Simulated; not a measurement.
# Ni4Zr2, LDA: a self-consistent calculation at fixed positions

Program: an electronic-structure code (development build), plane waves with its own PAW datasets. The cell is a known structure type with other elements put in, then strained and with its atoms displaced. It was generated, and needn't be a real material.

## Input

Lengths are in Å, energies in eV and positions fractional. Keys for the starting density, mixing and convergence are left out.

```yaml
crystal:
  lattice:
    - [0.010728, 3.296047, 3.215422]
    - [3.260533, -0.102022, 3.328173]
    - [3.166523, 3.314787, -0.008011]
  atoms:
    - { symbol: Ni, position: [0.622981, 0.618775, 0.644061] }
    - { symbol: Ni, position: [0.12828, 0.59343, 0.598518] }
    - { symbol: Ni, position: [0.630112, 0.597359, 0.082092] }
    - { symbol: Ni, position: [0.657648, 0.157209, 0.538046] }
    - { symbol: Zr, position: [0.990919, 0.975861, 0.989075] }
    - { symbol: Zr, position: [0.18205, 0.285629, 0.277163] }
kpoints:
  mp_grid: { grid: [5, 5, 5], shift: [0.5, 0.0, 0.5] }
magnetization:
  spin_polarized: false
scf:
  occupations: { method: fermi_dirac }
  lower_state_search: "off"
hamiltonian:
  pseudopotentials: { kind: paw }
  xc: lda
basis:
  ecutwfc: 420
```

## Result

- Free energy: -31248.5261 eV per cell, -5208.0877 eV per atom (its zero depends on the PAW datasets)
- Energy extrapolated to zero smearing: -31248.4422 eV per cell
- Valence electrons: 96
- k-points at the start of the run: 63
- Spin: not polarised

Electrons near each atom are the smooth valence density's integral over a sphere (radii in Å: Ni 1.38, Zr 1.40). The spheres may overlap, only waves up to 11 Å⁻¹ are summed, and the values aren't ionic charges.

| Atom | Electrons |
|---|---|
| Ni 1 | 18.81 |
| Ni 2 | 18.63 |
| Ni 3 | 18.83 |
| Ni 4 | 18.61 |
| Zr 5 | 10.58 |
| Zr 6 | 10.74 |

Long-wave Fourier components of the smooth valence density, as its integral over the cell times exp(-iG·r), in electrons:

| h k l | d, Å | Re | Im |
|---|---|---|---|
| 0 1 0 | 3.904 | -21.9 | 8.34 |
| 0 0 1 | 3.756 | -16.8 | 9.70 |
| 1 1 1 | 3.749 | -2.62 | -20.0 |
| 1 0 0 | 3.730 | -8.18 | 16.7 |
| 1 0 1 | 3.354 | -2.04 | -0.53 |
| 1 1 0 | 3.273 | 5.86 | -1.19 |
| 0 1 1 | 3.206 | -6.58 | 2.69 |
| 0 1 -1 | 2.385 | 11.7 | 11.7 |
| 1 -1 0 | 2.346 | 7.54 | 2.09 |
| 1 2 1 | 2.327 | 4.22 | 14.6 |
| 2 1 1 | 2.302 | 7.30 | 3.60 |
| 1 1 2 | 2.290 | 6.45 | 8.68 |
| 1 0 -1 | 2.255 | 4.68 | 1.40 |
| 1 -1 1 | 2.050 | 24.0 | -12.0 |

This state isn't known to be the ground state.
